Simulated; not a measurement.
# Sn2Ba2Zn2, PBE: a self-consistent calculation at fixed positions

Program: an electronic-structure code (development build), plane waves with its own PAW datasets. The cell is strained, with displaced atoms. It was generated, and needn't be a real material.

## Input

Lengths are in Å, energies in eV and positions fractional. Keys for the starting density, mixing and convergence are left out.

```yaml
crystal:
  lattice:
    - [2.274489, 4.286398, 0.083964]
    - [-2.379858, 4.347232, 0.040013]
    - [0.092064, 0.149935, 10.071653]
  atoms:
    - { symbol: Sn, position: [0.326829, 0.347883, 0.239036] }
    - { symbol: Sn, position: [0.640081, 0.673742, 0.766278] }
    - { symbol: Ba, position: [0.941999, 0.077368, 0.027714] }
    - { symbol: Ba, position: [0.988672, 0.969637, 0.484395] }
    - { symbol: Zn, position: [0.369775, 0.315988, 0.766573] }
    - { symbol: Zn, position: [0.680701, 0.687924, 0.250982] }
kpoints:
  mp_grid: { grid: [5, 4, 2], shift: [0.5, 0.0, 0.0] }
magnetization:
  spin_polarized: false
scf:
  occupations: { method: fermi_dirac }
  lower_state_search: "off"
hamiltonian:
  pseudopotentials: { kind: paw }
  xc: pbe
basis:
  ecutwfc: 420
```

## Result

- Free energy: -30588.1574 eV per cell, -5098.0262 eV per atom (its zero depends on the PAW datasets)
- Energy extrapolated to zero smearing: -30588.1184 eV per cell
- Valence electrons: 72
- k-points at the start of the run: 22
- Spin: not polarised

Electrons near each atom are the smooth valence density's integral over a sphere (radii in Å: Sn 1.40, Ba 1.40, Zn 1.40). The spheres may overlap, only waves up to 11 Å⁻¹ are summed, and the values aren't ionic charges.

| Atom | Electrons |
|---|---|
| Sn 1 | 12.36 |
| Sn 2 | 12.24 |
| Ba 3 | 7.37 |
| Ba 4 | 7.33 |
| Zn 5 | 11.10 |
| Zn 6 | 11.17 |

Long-wave Fourier components of the smooth valence density, as the integral over the cell of the density times exp(-iG·r), in electrons:

| h k l | d, Å | Re | Im |
|---|---|---|---|
| 0 0 1 | 10.067 | 3.33 | -2.48 |
| 0 0 2 | 5.034 | -30.5 | 2.07 |
| 1 1 0 | 4.314 | -8.63 | 2.29 |
| 0 1 0 | 4.140 | -8.38 | -0.70 |
| 1 0 0 | 4.052 | -11.8 | 2.77 |
| 1 1 1 | 4.009 | 1.47 | 0.76 |
| 1 1 -1 | 3.924 | -3.26 | -3.33 |
| 0 1 -1 | 3.833 | -2.07 | -3.56 |
| 0 1 1 | 3.825 | -1.39 | -4.07 |
| 1 0 1 | 3.799 | -2.38 | -4.59 |
| 1 0 -1 | 3.720 | -1.57 | 5.99 |
| 0 0 3 | 3.356 | -7.42 | -2.57 |
| 1 1 2 | 3.325 | 25.2 | -2.31 |
| 1 1 -2 | 3.229 | 23.0 | 0.72 |

This state isn't known to be the ground state.
